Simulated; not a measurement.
# Ru2LiN6Ag3, r2SCAN: a self-consistent calculation at fixed positions

Program: an electronic-structure code (development build), plane waves with its own PAW datasets. The cell is a known structure type with other elements put in, at an estimated volume. It was generated, and needn't be a real material.

## Input

Lengths are in Å, energies in eV and positions fractional. Keys for the starting density, mixing and convergence are left out.

```yaml
crystal:
  lattice:
    - [2.645759, 4.574527, 0.0]
    - [2.645759, -4.574527, 0.0]
    - [1.790078, 0.0, -6.361597]
  atoms:
    - { symbol: Ru, position: [0.3337, 0.6663, 0.0] }
    - { symbol: Ru, position: [0.6663, 0.3337, 0.0] }
    - { symbol: Li, position: [0.0, 0.0, 0.0] }
    - { symbol: "N", position: [0.39, 0.39, 0.848] }
    - { symbol: "N", position: [0.61, 0.61, 0.152] }
    - { symbol: "N", position: [0.7214, 0.0746, 0.836] }
    - { symbol: "N", position: [0.9254, 0.2786, 0.164] }
    - { symbol: "N", position: [0.2786, 0.9254, 0.164] }
    - { symbol: "N", position: [0.0746, 0.7214, 0.836] }
    - { symbol: Ag, position: [0.8234, 0.1766, 0.5] }
    - { symbol: Ag, position: [0.1766, 0.8234, 0.5] }
    - { symbol: Ag, position: [0.5, 0.5, 0.5] }
kpoints:
  mp_grid: { grid: [4, 4, 3], shift: [0.5, 0.5, 0.0] }
magnetization:
  spin_polarized: false
scf:
  occupations: { method: gaussian, width: 0.2906 }
  lower_state_search: "off"
hamiltonian:
  pseudopotentials: { kind: paw }
  xc: r2scan
basis:
  ecutwfc: 500
```

## Result

- Free energy: -37097.6688 eV per cell, -3091.4724 eV per atom (its zero depends on the PAW datasets)
- Energy extrapolated to zero smearing: -37097.5194 eV per cell
- Valence electrons: 122
- k-points at the start of the run: 16
- Spin: not polarised

Electrons near each atom are the smooth valence density's integral over a sphere (radii in Å: Ru 1.40, Li 1.40, N 1.02, Ag 1.40). The spheres may overlap, only waves up to 11 Å⁻¹ are summed, and the values aren't ionic charges.

| Atom | Electrons |
|---|---|
| Ru 1 | 15.77 |
| Ru 2 | 15.77 |
| Li 3 | 3.63 |
| N 4 | 4.81 |
| N 5 | 4.81 |
| N 6 | 4.79 |
| N 7 | 4.79 |
| N 8 | 4.79 |
| N 9 | 4.79 |
| Ag 10 | 18.09 |
| Ag 11 | 18.09 |
| Ag 12 | 18.00 |

Long-wave Fourier components of the smooth valence density, as its integral over the cell times exp(-iG·r), in electrons:

| h k l | d, Å | Re | Im |
|---|---|---|---|
| 0 0 1 | 6.362 | -6.03 | 0.00 |
| 1 -1 0 | 4.574 | -15.0 | 0.00 |
| 0 1 0 | 4.450 | -12.2 | 0.00 |
| 1 0 0 | 4.450 | -12.2 | 0.00 |
| 0 1 1 | 4.135 | -8.08 | 0.00 |
| 1 0 1 | 4.135 | -8.08 | 0.00 |
| 1 -1 1 | 3.714 | -6.24 | 0.00 |
| 1 -1 -1 | 3.714 | -6.24 | 0.00 |
| 0 1 -1 | 3.298 | -7.84 | 0.00 |
| 1 0 -1 | 3.298 | -7.84 | 0.00 |
| 0 0 2 | 3.181 | 52.0 | 0.00 |
| 0 1 2 | 2.938 | -8.51 | 0.00 |
| 1 0 2 | 2.938 | -8.51 | 0.00 |
| 1 1 1 | 2.622 | -27.7 | 0.00 |

This state isn't known to be the ground state.
